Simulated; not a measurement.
# O2Si4F4, revPBE: a self-consistent calculation at fixed positions

Program: an electronic-structure code (development build), plane waves with its own PAW datasets. The cell is a known structure type with other elements put in, then strained and with its atoms displaced. It was generated, and needn't be a real material.

## Input

Lengths are in Å, energies in eV and positions fractional. Keys for the starting density, mixing and convergence are left out.

```yaml
crystal:
  lattice:
    - [4.487981, 2.767456, -0.005602]
    - [4.487554, -2.766763, -0.003523]
    - [0.004976, 0.001839, -4.895295]
  atoms:
    - { symbol: O, position: [0.205377, 0.779621, 0.747761] }
    - { symbol: O, position: [0.773889, 0.232572, 0.260912] }
    - { symbol: Si, position: [0.3393, 0.024654, 0.706142] }
    - { symbol: Si, position: [0.673684, 0.952406, 0.199454] }
    - { symbol: Si, position: [0.967328, 0.697159, 0.695533] }
    - { symbol: Si, position: [0.028138, 0.334348, 0.189858] }
    - { symbol: F, position: [0.344345, 0.087481, 0.316177] }
    - { symbol: F, position: [0.634777, 0.908544, 0.892833] }
    - { symbol: F, position: [0.949119, 0.662218, 0.365268] }
    - { symbol: F, position: [0.088562, 0.343083, 0.820594] }
kpoints:
  mp_grid: { grid: [4, 4, 4], shift: [0.5, 0.5, 0.0] }
magnetization:
  spin_polarized: false
scf:
  occupations: { method: fermi_dirac }
  lower_state_search: "off"
hamiltonian:
  pseudopotentials: { kind: paw }
  xc: revpbe
basis:
  ecutwfc: 420
```

## Result

- Free energy: -6908.2026 eV per cell, -690.8203 eV per atom (its zero depends on the PAW datasets)
- Energy extrapolated to zero smearing: -6908.1600 eV per cell
- Valence electrons: 56
- k-points at the start of the run: 32
- Spin: not polarised

Electrons near each atom are the smooth valence density's integral over a sphere (radii in Å: O 0.95, Si 1.40, F 0.96). The spheres may overlap, only waves up to 11 Å⁻¹ are summed, and the values aren't ionic charges.

| Atom | Electrons |
|---|---|
| O 1 | 5.97 |
| O 2 | 5.80 |
| Si 3 | 5.69 |
| Si 4 | 6.67 |
| Si 5 | 6.57 |
| Si 6 | 5.52 |
| F 7 | 6.98 |
| F 8 | 7.06 |
| F 9 | 7.00 |
| F 10 | 6.95 |

Long-wave Fourier components of the smooth valence density, as its integral over the cell times exp(-iG·r), in electrons:

| h k l | d, Å | Re | Im |
|---|---|---|---|
| 0 0 1 | 4.895 | 0.55 | -0.77 |
| 1 0 0 | 4.711 | 8.01 | -1.38 |
| 0 1 0 | 4.710 | 7.82 | 0.77 |
| 1 1 0 | 4.488 | -16.7 | 0.85 |
| 1 0 1 | 3.397 | 5.33 | 4.18 |
| 0 1 1 | 3.395 | -5.91 | -3.26 |
| 0 1 -1 | 3.393 | 9.91 | -0.71 |
| 1 0 -1 | 3.392 | -11.0 | 1.47 |
| 1 1 1 | 3.311 | -1.11 | -1.41 |
| 1 1 -1 | 3.305 | -2.83 | -1.52 |
| 1 -1 0 | 2.767 | -10.9 | -0.84 |
| 2 1 0 | 2.632 | -5.58 | 3.14 |
| 1 2 0 | 2.632 | -10.8 | -0.91 |
| 0 0 2 | 2.448 | -14.5 | 15.4 |

This state isn't known to be the ground state.
